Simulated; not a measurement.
# N2Nb5, a composed functional: a self-consistent calculation at fixed positions

Program: an electronic-structure code (development build), plane waves with its own PAW datasets. The system is an isolated atom, molecule or cluster in a periodic box.

## Input

Lengths are in Å, energies in eV and positions fractional. Keys for the starting density, mixing and convergence are left out.

```yaml
crystal:
  lattice:
    - [14.485877, 0.0, 0.0]
    - [0.0, 14.485877, 0.0]
    - [0.0, 0.0, 14.485877]
  atoms:
    - { symbol: "N", position: [0.5, 0.5, 0.5] }
    - { symbol: Nb, position: [0.5, 0.5, 0.643296337] }
    - { symbol: "N", position: [0.5, 0.643296337, 0.643296337] }
    - { symbol: Nb, position: [0.356703663, 0.5, 0.5] }
    - { symbol: Nb, position: [0.5, 0.356703663, 0.5] }
    - { symbol: Nb, position: [0.5, 0.5, 0.356703663] }
    - { symbol: Nb, position: [0.643296337, 0.5, 0.5] }
kpoints:
  mp_grid: { grid: [1, 1, 1], shift: [0.0, 0.0, 0.0] }
magnetization:
  spin_polarized: false
scf:
  occupations: { method: fermi_dirac }
  lower_state_search: "off"
hamiltonian:
  pseudopotentials: { kind: paw }
  xc: { exchange: r2scan, correlation: pbe }
basis:
  ecutwfc: 500
```

## Result

- Free energy: -23564.2040 eV per cell, -3366.3149 eV per atom (its zero depends on the PAW datasets)
- Energy extrapolated to zero smearing: -23564.0782 eV per cell
- Valence electrons: 75
- k-points at the start of the run: 1
- Spin: not polarised

Electrons near each atom are the smooth valence density's integral over a sphere (radii in Å: N 1.02, Nb 1.40). The spheres may overlap, only waves up to 11 Å⁻¹ are summed, and the values aren't ionic charges.

| Atom | Electrons |
|---|---|
| N 1 | 5.17 |
| Nb 2 | 11.36 |
| N 3 | 4.44 |
| Nb 4 | 11.21 |
| Nb 5 | 11.28 |
| Nb 6 | 11.22 |
| Nb 7 | 11.21 |

Long-wave Fourier components of the smooth valence density, as its integral over the cell times exp(-iG·r), in electrons:

| h k l | d, Å | Re | Im |
|---|---|---|---|
| 0 0 1 | 14.486 | -61.4 | 4.10 |
| 0 1 0 | 14.486 | -65.9 | -5.74 |
| 1 0 0 | 14.486 | -63.4 | 0.00 |
| 0 1 1 | 10.243 | 50.4 | 4.61 |
| 0 1 -1 | 10.243 | 57.1 | 9.49 |
| 1 0 1 | 10.243 | 50.7 | -4.06 |
| 1 0 -1 | 10.243 | 50.7 | 4.06 |
| 1 1 0 | 10.243 | 55.0 | 5.35 |
| 1 -1 0 | 10.243 | 55.0 | -5.35 |
| 1 1 1 | 8.363 | -40.3 | -4.23 |
| 1 1 -1 | 8.363 | -47.0 | -9.10 |
| 1 -1 1 | 8.363 | -47.0 | 9.10 |
| 1 -1 -1 | 8.363 | -40.3 | 4.23 |
| 0 0 2 | 7.243 | 32.4 | -4.63 |

This state isn't known to be the ground state.
